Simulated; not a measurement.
# BaB2O5Cu, r2SCAN: a self-consistent calculation at fixed positions

Program: an electronic-structure code (development build), plane waves with its own PAW datasets. The cell matches entry 1510883 of the Crystallography Open Database, at 1.006 times its volume per atom.

## Input

Lengths are in Å, energies in eV and positions fractional. Keys for the starting density, mixing and convergence are left out.

```yaml
crystal:
  lattice:
    - [3.248381, 4.590811, 0.0]
    - [3.248381, -4.590811, 0.0]
    - [0.4255, 0.0, -3.955381]
  atoms:
    - { symbol: Ba, position: [0.0, 0.0, 0.0] }
    - { symbol: B, position: [0.4879, 0.8705, 0.6] }
    - { symbol: B, position: [0.1295, 0.5121, 0.4] }
    - { symbol: O, position: [0.238, 0.762, 0.5] }
    - { symbol: O, position: [0.5411, 0.0853, 0.757] }
    - { symbol: O, position: [0.9147, 0.4589, 0.243] }
    - { symbol: O, position: [0.6666, 0.7608, 0.535] }
    - { symbol: O, position: [0.2392, 0.3334, 0.465] }
    - { symbol: Cu, position: [0.5898, 0.4102, 0.5] }
kpoints:
  mp_grid: { grid: [4, 4, 5], shift: [0.5, 0.5, 0.0] }
magnetization:
  spin_polarized: true
  magnetic_field: 299.95
scf:
  occupations: { method: fermi_dirac, width: 0.0202 }
hamiltonian:
  pseudopotentials: { kind: paw }
  xc: r2scan
basis:
  ecutwfc: 500
```

## Result

- Free energy: -15760.3702 eV per cell, -1751.1522 eV per atom (its zero depends on the PAW datasets)
- Energy extrapolated to zero smearing: -15760.3702 eV per cell
- Valence electrons: 65
- k-points at the start of the run: 26
- Spin: collinear
- Total spin moment of the cell: about 1.0 μB

Electrons near each atom are the smooth valence density's integral over a sphere (radii in Å: Ba 1.40, B 1.15, O 0.95, Cu 1.40). The spheres may overlap, only waves up to 11 Å⁻¹ are summed, and the values aren't ionic charges. The spin moments are the program's own, from other spheres that don't overlap.

| Atom | Electrons | Spin moment, μB |
|---|---|---|
| Ba 1 | 7.34 | 0.00 |
| B 2 | 5.33 | 0.00 |
| B 3 | 5.33 | 0.00 |
| O 4 | 6.01 | 0.00 |
| O 5 | 5.90 | 0.05 |
| O 6 | 5.90 | 0.05 |
| O 7 | 5.92 | 0.07 |
| O 8 | 5.92 | 0.07 |
| Cu 9 | 19.07 | 0.67 |

Long-wave Fourier components of the smooth valence density, as its integral over the cell times exp(-iG·r), in electrons:

| h k l | d, Å | Re | Im |
|---|---|---|---|
| 0 1 0 | 5.283 | -10.9 | -5.51 |
| 1 0 0 | 5.283 | -10.9 | 5.51 |
| 1 -1 0 | 4.591 | 3.50 | -10.2 |
| 0 0 1 | 3.955 | -28.3 | 0.00 |
| 0 1 1 | 3.308 | 17.5 | 12.3 |
| 1 0 1 | 3.308 | 17.5 | -12.3 |
| 1 1 0 | 3.230 | 6.66 | 0.00 |
| 0 1 -1 | 3.041 | 18.8 | -8.54 |
| 1 0 -1 | 3.041 | 18.8 | 8.54 |
| 1 -1 1 | 2.997 | -4.72 | 7.34 |
| 1 -1 -1 | 2.997 | -4.72 | 7.34 |
| 1 -2 0 | 2.766 | 4.45 | 13.8 |
| 2 -1 0 | 2.766 | 4.45 | 13.8 |
| 1 1 1 | 2.644 | -11.5 | 0.00 |

This state isn't known to be the ground state.
